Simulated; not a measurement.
# Si2Se2Co2, B3LYP: a self-consistent calculation at fixed positions

Program: an electronic-structure code (development build), plane waves with its own PAW datasets. The cell is a known structure type with other elements put in, at an estimated volume. It was generated, and needn't be a real material.

## Input

Lengths are in Å, energies in eV and positions fractional. Keys for the starting density, mixing and convergence are left out.

```yaml
crystal:
  lattice:
    - [3.491833, 0.0, 0.0]
    - [0.0, 3.491833, 0.0]
    - [0.0, 0.0, 8.055112]
  atoms:
    - { symbol: Si, position: [0.0, 0.0, 0.0] }
    - { symbol: Si, position: [0.5, 0.5, 0.0] }
    - { symbol: Se, position: [0.5, 0.0, 0.6219] }
    - { symbol: Se, position: [0.0, 0.5, 0.3781] }
    - { symbol: Co, position: [0.5, 0.0, 0.2574], spin: 3.0 }
    - { symbol: Co, position: [0.0, 0.5, 0.7426], spin: -3.0 }
kpoints:
  mp_grid: { grid: [5, 5, 3], shift: [0, 0, 0] }
magnetization:
  spin_polarized: true
scf:
  occupations: { method: fermi_dirac, width: 0.0661 }
hamiltonian:
  pseudopotentials: { kind: paw }
  xc: b3lyp
basis:
  ecutwfc: 420
```

## Result

- Free energy: -22499.3180 eV per cell, -3749.8863 eV per atom (its zero depends on the PAW datasets)
- Energy extrapolated to zero smearing: -22499.3148 eV per cell
- Valence electrons: 74
- k-points at the start of the run: 12
- Spin: collinear
- Total spin moment of the cell: about 4.0 μB

Electrons near each atom are the smooth valence density's integral over a sphere (radii in Å: Si 1.40, Se 1.40, Co 1.39). The spheres may overlap, only waves up to 11 Å⁻¹ are summed, and the values aren't ionic charges. The spin moments are the program's own, from other spheres that don't overlap.

| Atom | Electrons | Spin moment, μB |
|---|---|---|
| Si 1 | 3.48 | 0.03 |
| Si 2 | 3.48 | 0.03 |
| Se 3 | 14.98 | -0.14 |
| Se 4 | 15.00 | -0.10 |
| Co 5 | 16.26 | 2.20 |
| Co 6 | 16.30 | 2.11 |

Long-wave Fourier components of the smooth valence density, as its integral over the cell times exp(-iG·r), in electrons:

| h k l | d, Å | Re | Im |
|---|---|---|---|
| 0 0 1 | 8.055 | -16.5 | 0.01 |
| 0 0 2 | 4.028 | -23.3 | -0.02 |
| 0 1 1 | 3.204 | 0.01 | -10.1 |
| 0 1 -1 | 3.204 | 0.01 | 10.1 |
| 1 0 1 | 3.204 | -0.01 | 10.1 |
| 1 0 -1 | 3.204 | -0.01 | -10.1 |
| 0 0 3 | 2.685 | 18.2 | -0.10 |
| 0 1 2 | 2.638 | 0.03 | -17.8 |
| 0 1 -2 | 2.638 | 0.03 | 17.8 |
| 1 0 2 | 2.638 | -0.03 | 17.8 |
| 1 0 -2 | 2.638 | -0.03 | -17.8 |
| 1 1 0 | 2.469 | -40.4 | 0.00 |
| 1 -1 0 | 2.469 | -40.4 | 0.00 |
| 1 1 1 | 2.361 | 14.8 | 0.00 |

This state isn't known to be the ground state.
